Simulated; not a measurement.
# Hf5Co10Sn9Li4Al4, LDA: a self-consistent calculation at fixed positions

Program: an electronic-structure code (development build), plane waves with its own PAW datasets. The cell is a stack of two films. It was generated, and needn't be a real material.

## Input

Lengths are in Å, energies in eV and positions fractional. Keys for the starting density, mixing and convergence are left out.

```yaml
crystal:
  lattice:
    - [4.697913, 0.053974, 0.025568]
    - [2.302213, -3.778786, 0.202631]
    - [0.191641, -1.64307, 33.568005]
  atoms:
    - { symbol: Hf, position: [0.259244, 0.688101, 0.03927] }
    - { symbol: Hf, position: [0.585183, 0.000674, 0.145602] }
    - { symbol: Hf, position: [0.922643, 0.342666, 0.250522] }
    - { symbol: Hf, position: [0.276694, 0.663956, 0.356894] }
    - { symbol: Hf, position: [0.602694, 0.022794, 0.462064] }
    - { symbol: Co, position: [0.59598, 0.005443, 0.065336] }
    - { symbol: Co, position: [0.925308, 0.345606, 0.172838] }
    - { symbol: Co, position: [0.268336, 0.677211, 0.278348] }
    - { symbol: Co, position: [0.593162, 0.021533, 0.382809] }
    - { symbol: Co, position: [0.927854, 0.346976, 0.489953] }
    - { symbol: Co, position: [0.931078, 0.343241, 0.011944] }
    - { symbol: Co, position: [0.274953, 0.665488, 0.118618] }
    - { symbol: Co, position: [0.600618, 0.005781, 0.226505] }
    - { symbol: Co, position: [0.942479, 0.331747, 0.331981] }
    - { symbol: Co, position: [0.267947, 0.674828, 0.437018] }
    - { symbol: Sn, position: [0.931751, 0.346858, 0.091961] }
    - { symbol: Sn, position: [0.257831, 0.687337, 0.199218] }
    - { symbol: Sn, position: [0.597194, 0.011133, 0.304904] }
    - { symbol: Sn, position: [0.930114, 0.333491, 0.409511] }
    - { symbol: Sn, position: [0.258544, 0.686632, 0.51771] }
    - { symbol: Sn, position: [0.753285, 0.253971, 0.591042] }
    - { symbol: Sn, position: [0.08771, 0.58401, 0.704209] }
    - { symbol: Sn, position: [0.427905, 0.922025, 0.815901] }
    - { symbol: Sn, position: [0.753111, 0.247522, 0.927675] }
    - { symbol: Li, position: [0.091963, 0.588046, 0.6198] }
    - { symbol: Li, position: [0.421268, 0.921442, 0.731597] }
    - { symbol: Li, position: [0.747515, 0.257837, 0.842637] }
    - { symbol: Li, position: [0.084273, 0.598336, 0.955406] }
    - { symbol: Al, position: [0.43256, 0.915663, 0.562622] }
    - { symbol: Al, position: [0.751071, 0.260036, 0.674825] }
    - { symbol: Al, position: [0.083727, 0.591602, 0.788315] }
    - { symbol: Al, position: [0.431526, 0.928541, 0.900921] }
kpoints:
  mp_grid: { grid: [5, 5, 1], shift: [0.0, 0.0, 0.5] }
magnetization:
  spin_polarized: false
scf:
  occupations: { method: methfessel_paxton, width: 0.2234 }
  lower_state_search: "off"
hamiltonian:
  pseudopotentials: { kind: paw }
  xc: lda
basis:
  ecutwfc: 420
```

## Result

- Free energy: -183787.8229 eV per cell, -5743.3695 eV per atom (its zero depends on the PAW datasets)
- Energy extrapolated to zero smearing: -183787.8189 eV per cell
- Valence electrons: 450
- k-points at the start of the run: 13
- Spin: not polarised

Electrons near each atom are the smooth valence density's integral over a sphere (radii in Å: Hf 1.40, Co 1.39, Sn 1.40, Li 1.40, Al 1.40). The spheres may overlap, only waves up to 11 Å⁻¹ are summed, and the values aren't ionic charges.

| Atom | Electrons |
|---|---|
| Hf 1 | 23.96 |
| Hf 2 | 24.09 |
| Hf 3 | 24.11 |
| Hf 4 | 24.14 |
| Hf 5 | 24.04 |
| Co 6 | 16.65 |
| Co 7 | 16.79 |
| Co 8 | 16.78 |
| Co 9 | 16.81 |
| Co 10 | 16.62 |
| Co 11 | 16.45 |
| Co 12 | 16.76 |
| Co 13 | 16.78 |
| Co 14 | 16.77 |
| Co 15 | 16.77 |
| Sn 16 | 12.46 |
| Sn 17 | 12.49 |
| Sn 18 | 12.50 |
| Sn 19 | 12.49 |
| Sn 20 | 12.53 |
| Sn 21 | 12.44 |
| Sn 22 | 12.45 |
| Sn 23 | 12.47 |
| Sn 24 | 12.40 |
| Li 25 | 2.68 |
| Li 26 | 2.69 |
| Li 27 | 2.70 |
| Li 28 | 2.80 |
| Al 29 | 2.26 |
| Al 30 | 1.93 |
| Al 31 | 1.94 |
| Al 32 | 1.93 |

Long-wave Fourier components of the smooth valence density, as its integral over the cell times exp(-iG·r), in electrons:

| h k l | d, Å | Re | Im |
|---|---|---|---|
| 0 0 1 | 33.443 | -12.4 | -164 |
| 0 0 2 | 16.721 | 10.7 | -0.51 |
| 0 0 3 | 11.148 | -9.62 | -50.9 |
| 0 0 4 | 8.361 | 10.2 | -3.43 |
| 0 0 5 | 6.689 | -7.30 | -27.7 |
| 0 0 6 | 5.574 | 6.90 | -4.38 |
| 0 0 7 | 4.777 | -7.42 | -19.3 |
| 0 0 8 | 4.180 | -1.57 | 11.3 |
| 1 0 0 | 4.037 | 0.37 | 0.57 |
| 1 0 -1 | 4.028 | 0.09 | -2.87 |
| 1 0 1 | 3.989 | -0.05 | 5.15 |
| 1 0 -2 | 3.962 | -5.34 | 13.7 |
| 1 1 1 | 3.951 | -5.50 | -14.3 |
| 1 1 0 | 3.949 | 18.8 | -1.47 |

This state isn't known to be the ground state.
